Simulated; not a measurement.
# CuTe, PBE +U: a self-consistent calculation at fixed positions

Program: an electronic-structure code (development build), plane waves with its own PAW datasets. The cell is a known structure type with other elements put in, at an estimated volume. It was generated, and needn't be a real material.

## Input

Lengths are in Å, energies in eV and positions fractional. Keys for the starting density, mixing and convergence are left out.

```yaml
crystal:
  lattice:
    - [0.0, 3.15676236, 3.15676236]
    - [3.15676236, 0.0, 3.15676236]
    - [3.15676236, 3.15676236, 0.0]
  atoms:
    - { symbol: Cu, position: [0.0, 0.0, 0.0], spin: 1.0 }
    - { symbol: Te, position: [0.25, 0.25, 0.25] }
kpoints:
  mp_grid: { grid: [5, 5, 5], shift: [0.0, 0.0, 0.0] }
magnetization:
  spin_polarized: true
scf:
  occupations: { method: fermi_dirac, width: 0.0284 }
hamiltonian:
  pseudopotentials: { kind: paw }
  xc: pbe
  hubbard:
    projectors: all-electron-ortho-atomic
    sites: [{ species: Cu, l: d, u_eff: 6.73 }]
basis:
  ecutwfc: 420
```

## Result

- Free energy: -13604.2855 eV per cell, -6802.1428 eV per atom (its zero depends on the PAW datasets)
- Energy extrapolated to zero smearing: -13604.2832 eV per cell
- Valence electrons: 35
- k-points at the start of the run: 10
- Spin: collinear, with every site's spin moment under 0.01 μB

Electrons near each atom are the smooth valence density's integral over a sphere (radii in Å: Cu 1.40, Te 1.40). The spheres may overlap, only waves up to 11 Å⁻¹ are summed, and the values aren't ionic charges.

| Atom | Electrons |
|---|---|
| Cu 1 | 18.30 |
| Te 2 | 13.96 |

Eigenvalues of the Hubbard occupation matrices (spin up; spin down):

- Cu 1 3d: 0.98 0.98 0.98 0.99 0.99; 0.98 0.98 0.98 0.99 0.99

Long-wave Fourier components of the smooth valence density, as its integral over the cell times exp(-iG·r), in electrons:

| h k l | d, Å | Re | Im |
|---|---|---|---|
| 0 1 0 | 3.645 | 15.7 | -10.8 |
| 1 0 0 | 3.645 | 15.7 | -10.8 |
| 1 1 1 | 3.645 | 15.7 | 10.8 |
| 0 0 1 | 3.645 | 15.7 | -10.8 |
| 0 1 1 | 3.157 | 5.16 | 0.00 |
| 1 0 1 | 3.157 | 5.16 | 0.00 |
| 1 1 0 | 3.157 | 5.16 | 0.00 |
| 1 2 1 | 2.232 | 19.3 | 0.00 |
| 2 1 1 | 2.232 | 19.3 | 0.00 |
| 0 1 -1 | 2.232 | 19.3 | 0.00 |
| 1 0 -1 | 2.232 | 19.3 | 0.00 |
| 1 1 2 | 2.232 | 19.3 | 0.00 |
| 1 -1 0 | 2.232 | 19.3 | 0.00 |
| 0 2 1 | 1.904 | 11.0 | 5.59 |

This state isn't known to be the ground state.
